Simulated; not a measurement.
# HoCl3B, PBE: a self-consistent calculation at fixed positions

Program: an electronic-structure code (development build), plane waves with its own PAW datasets. The cell is a known structure type with other elements put in, then strained and with its atoms displaced. It was generated, and needn't be a real material.

## Input

Lengths are in Å, energies in eV and positions fractional. Keys for the starting density, mixing and convergence are left out.

```yaml
crystal:
  lattice:
    - [4.699495, 0.018651, 0.020506]
    - [0.018651, 4.662733, 0.018588]
    - [0.020506, 0.018588, 4.649759]
  atoms:
    - { symbol: Ho, position: [0.014884, 0.000507, 0.991697] }
    - { symbol: Cl, position: [0.945745, 0.507844, 0.509057] }
    - { symbol: Cl, position: [0.515008, 0.012935, 0.49867] }
    - { symbol: Cl, position: [0.480303, 0.459353, 0.994127] }
    - { symbol: B, position: [0.47763, 0.494761, 0.48179] }
kpoints:
  mp_grid: { grid: [4, 4, 4], shift: [0.5, 0.0, 0.0] }
magnetization:
  spin_polarized: false
scf:
  occupations: { method: fermi_dirac }
  lower_state_search: "off"
hamiltonian:
  pseudopotentials: { kind: paw }
  xc: pbe
basis:
  ecutwfc: 420
```

## Result

- Free energy: -14713.9066 eV per cell, -2942.7813 eV per atom (its zero depends on the PAW datasets)
- Energy extrapolated to zero smearing: -14713.5446 eV per cell
- Valence electrons: 45
- k-points at the start of the run: 32
- Spin: not polarised

Electrons near each atom are the smooth valence density's integral over a sphere (radii in Å: Ho 1.40, Cl 1.28, B 1.15). The spheres may overlap, only waves up to 11 Å⁻¹ are summed, and the values aren't ionic charges.

| Atom | Electrons |
|---|---|
| Ho 1 | 18.83 |
| Cl 2 | 6.24 |
| Cl 3 | 6.25 |
| Cl 4 | 6.25 |
| B 5 | 2.34 |

Long-wave Fourier components of the smooth valence density, as its integral over the cell times exp(-iG·r), in electrons:

| h k l | d, Å | Re | Im |
|---|---|---|---|
| 1 0 0 | 4.699 | 9.24 | -0.33 |
| 0 1 0 | 4.662 | 9.68 | -1.61 |
| 0 0 1 | 4.649 | 9.50 | 1.12 |
| 1 1 0 | 3.323 | 11.9 | -0.09 |
| 1 0 1 | 3.320 | 12.1 | -2.30 |
| 0 1 1 | 3.305 | 12.1 | -0.41 |
| 1 -1 0 | 3.297 | 12.1 | -3.04 |
| 1 0 -1 | 3.291 | 12.1 | -4.30 |
| 0 1 -1 | 3.279 | 12.0 | -1.43 |
| 1 1 1 | 2.719 | 20.5 | 0.54 |
| 1 -1 1 | 2.690 | 20.4 | -0.08 |
| 1 -1 -1 | 2.689 | 20.1 | -1.16 |
| 1 1 -1 | 2.688 | 20.0 | -0.52 |
| 2 0 0 | 2.350 | 17.9 | -0.28 |

This state isn't known to be the ground state.
